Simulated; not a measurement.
# F6FeMn, PBEsol: a self-consistent calculation at fixed positions

Program: an electronic-structure code (development build), plane waves with its own PAW datasets. The cell is a known structure type with other elements put in, then strained and with its atoms displaced. It was generated, and needn't be a real material.

## Input

Lengths are in Å, energies in eV and positions fractional. Keys for the starting density, mixing and convergence are left out.

```yaml
crystal:
  lattice:
    - [2.703532, 4.825171, 0.012919]
    - [-2.701714, 4.824121, 0.033331]
    - [-0.018449, -3.193089, 4.732046]
  atoms:
    - { symbol: F, position: [0.346428, 0.166188, 0.253718] }
    - { symbol: F, position: [0.739239, 0.35861, 0.273062] }
    - { symbol: F, position: [0.177016, 0.727439, 0.272719] }
    - { symbol: F, position: [0.630101, 0.826193, 0.736802] }
    - { symbol: F, position: [0.262298, 0.64351, 0.737389] }
    - { symbol: F, position: [0.847399, 0.254509, 0.740878] }
    - { symbol: Fe, position: [0.999803, 0.003642, 0.990849], spin: 4, spin_axis: [1.0, 0.0, 0.0] }
    - { symbol: Mn, position: [0.502796, 0.506785, 0.49697], spin: 4.5, spin_axis: [-0.5, 0.86602, 0.0] }
kpoints:
  mp_grid: { grid: [4, 4, 4], shift: [0.0, 0.5, 0.5] }
magnetization:
  noncollinear: true
  spin_orbit: false
scf:
  occupations: { method: fermi_dirac, width: 0.1373 }
hamiltonian:
  pseudopotentials: { kind: paw }
  xc: pbesol
basis:
  ecutwfc: 420
```

## Result

- Free energy: -13120.2798 eV per cell, -1640.0350 eV per atom (its zero depends on the PAW datasets)
- Energy extrapolated to zero smearing: -13120.1825 eV per cell
- Valence electrons: 73
- k-points at the start of the run: 32
- Spin: spinor wavefunctions
- Total spin moment of the cell: about (0.9, -0.4, 0.0) μB

Electrons near each atom are the smooth valence density's integral over a sphere (radii in Å: F 0.96, Fe 1.40, Mn 1.40). The spheres may overlap, only waves up to 11 Å⁻¹ are summed, and the values aren't ionic charges. The spin moments are the program's own, under a smooth weight round each atom that overlaps its neighbours', so an atom can show some of a neighbour's spin and they needn't add up to the total.

| Atom | Electrons | Spin moment (x, y, z), μB |
|---|---|---|
| F 1 | 6.63 | 0.07, -0.03, 0.00 |
| F 2 | 6.67 | -0.11, 0.05, 0.00 |
| F 3 | 6.67 | -0.17, 0.07, 0.00 |
| F 4 | 6.66 | -0.13, 0.06, 0.00 |
| F 5 | 6.65 | 0.03, -0.01, 0.00 |
| F 6 | 6.65 | 0.07, -0.03, 0.00 |
| Fe 7 | 14.80 | 3.51, -1.46, 0.00 |
| Mn 8 | 15.10 | -2.80, 1.17, 0.00 |

Long-wave Fourier components of the smooth valence density, as its integral over the cell times exp(-iG·r), in electrons:

| h k l | d, Å | Re | Im |
|---|---|---|---|
| 0 0 1 | 4.747 | -2.42 | 0.62 |
| 1 1 -1 | 4.556 | -2.95 | -0.30 |
| 0 1 0 | 4.491 | -1.88 | 0.34 |
| 1 0 0 | 4.475 | -1.43 | -0.89 |
| 1 1 0 | 4.012 | 32.1 | -2.50 |
| 1 0 -1 | 3.936 | 31.6 | -1.39 |
| 0 1 -1 | 3.911 | 32.5 | -2.70 |
| 0 1 1 | 2.857 | 14.2 | 0.06 |
| 1 1 -2 | 2.852 | 14.0 | -3.09 |
| 1 0 1 | 2.839 | 13.8 | 0.60 |
| 2 1 -1 | 2.764 | 6.77 | -3.16 |
| 1 2 -1 | 2.764 | 7.43 | -3.70 |
| 1 -1 0 | 2.703 | 7.23 | 1.92 |
| 1 1 1 | 2.463 | 1.67 | 0.98 |

This state isn't known to be the ground state.
